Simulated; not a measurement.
# Te4O9, PBE: a self-consistent calculation at fixed positions

Program: an electronic-structure code (development build), plane waves with its own PAW datasets. The cell is a crystal's, with a point defect. It was generated, and needn't be a real material.

## Input

Lengths are in Å, energies in eV and positions fractional. Keys for the starting density, mixing and convergence are left out.

```yaml
crystal:
  lattice:
    - [5.493759, -0.026855, 0.090705]
    - [-0.023493, 5.011815, -0.042161]
    - [-1.952482, -0.058865, 7.578258]
  atoms:
    - { symbol: Te, position: [0.241738, 0.006822, 0.010075] }
    - { symbol: Te, position: [0.733848, 0.527334, 0.985249] }
    - { symbol: O, position: [0.164299, 0.185657, 0.803025] }
    - { symbol: O, position: [0.846665, 0.681372, 0.191549] }
    - { symbol: O, position: [0.951051, 0.778893, 0.895239] }
    - { symbol: O, position: [0.66383, 0.320575, 0.766621] }
    - { symbol: O, position: [0.334562, 0.829478, 0.230216] }
    - { symbol: Te, position: [0.153134, 0.620238, 0.382429] }
    - { symbol: Te, position: [0.850811, 0.094851, 0.625821] }
    - { symbol: O, position: [0.532163, 0.262531, 0.084522] }
    - { symbol: O, position: [0.478045, 0.742227, 0.90837] }
    - { symbol: O, position: [0.869817, 0.468405, 0.512353] }
    - { symbol: O, position: [0.133558, 0.974054, 0.490937] }
kpoints:
  mp_grid: { grid: [4, 4, 3], shift: [0.0, 0.5, 0.5] }
magnetization:
  spin_polarized: false
scf:
  occupations: { method: fermi_dirac }
  lower_state_search: "off"
hamiltonian:
  pseudopotentials: { kind: paw }
  xc: pbe
basis:
  ecutwfc: 420
```

## Result

- Free energy: -33012.4491 eV per cell, -2539.4192 eV per atom (its zero depends on the PAW datasets)
- Energy extrapolated to zero smearing: -33012.4214 eV per cell
- Valence electrons: 118
- k-points at the start of the run: 24
- Spin: not polarised

Electrons near each atom are the smooth valence density's integral over a sphere (radii in Å: Te 1.40, O 0.95). The spheres may overlap, only waves up to 11 Å⁻¹ are summed, and the values aren't ionic charges.

| Atom | Electrons |
|---|---|
| Te 1 | 14.85 |
| Te 2 | 15.50 |
| O 3 | 5.82 |
| O 4 | 5.89 |
| O 5 | 5.76 |
| O 6 | 5.72 |
| O 7 | 5.75 |
| Te 8 | 14.23 |
| Te 9 | 14.13 |
| O 10 | 5.69 |
| O 11 | 5.82 |
| O 12 | 5.57 |
| O 13 | 5.64 |

Long-wave Fourier components of the smooth valence density, as its integral over the cell times exp(-iG·r), in electrons:

| h k l | d, Å | Re | Im |
|---|---|---|---|
| 0 0 1 | 7.609 | 15.9 | 4.90 |
| 1 0 0 | 5.342 | 16.3 | 1.48 |
| 0 1 0 | 5.011 | 1.86 | 8.03 |
| 1 0 -1 | 4.950 | -4.81 | -0.97 |
| 0 1 -1 | 4.218 | -19.5 | -5.35 |
| 0 1 1 | 4.152 | 19.1 | 14.1 |
| 1 0 1 | 3.959 | -35.6 | 4.76 |
| 0 0 2 | 3.804 | 20.4 | 4.98 |
| 1 -1 0 | 3.680 | -6.47 | -27.0 |
| 1 1 0 | 3.631 | 13.4 | -16.4 |
| 1 -1 -1 | 3.524 | 23.3 | -39.8 |
| 1 1 -1 | 3.519 | -16.8 | -29.7 |
| 1 0 -2 | 3.510 | -13.5 | -3.55 |
| 1 -1 1 | 3.135 | 5.84 | -13.3 |

This state isn't known to be the ground state.
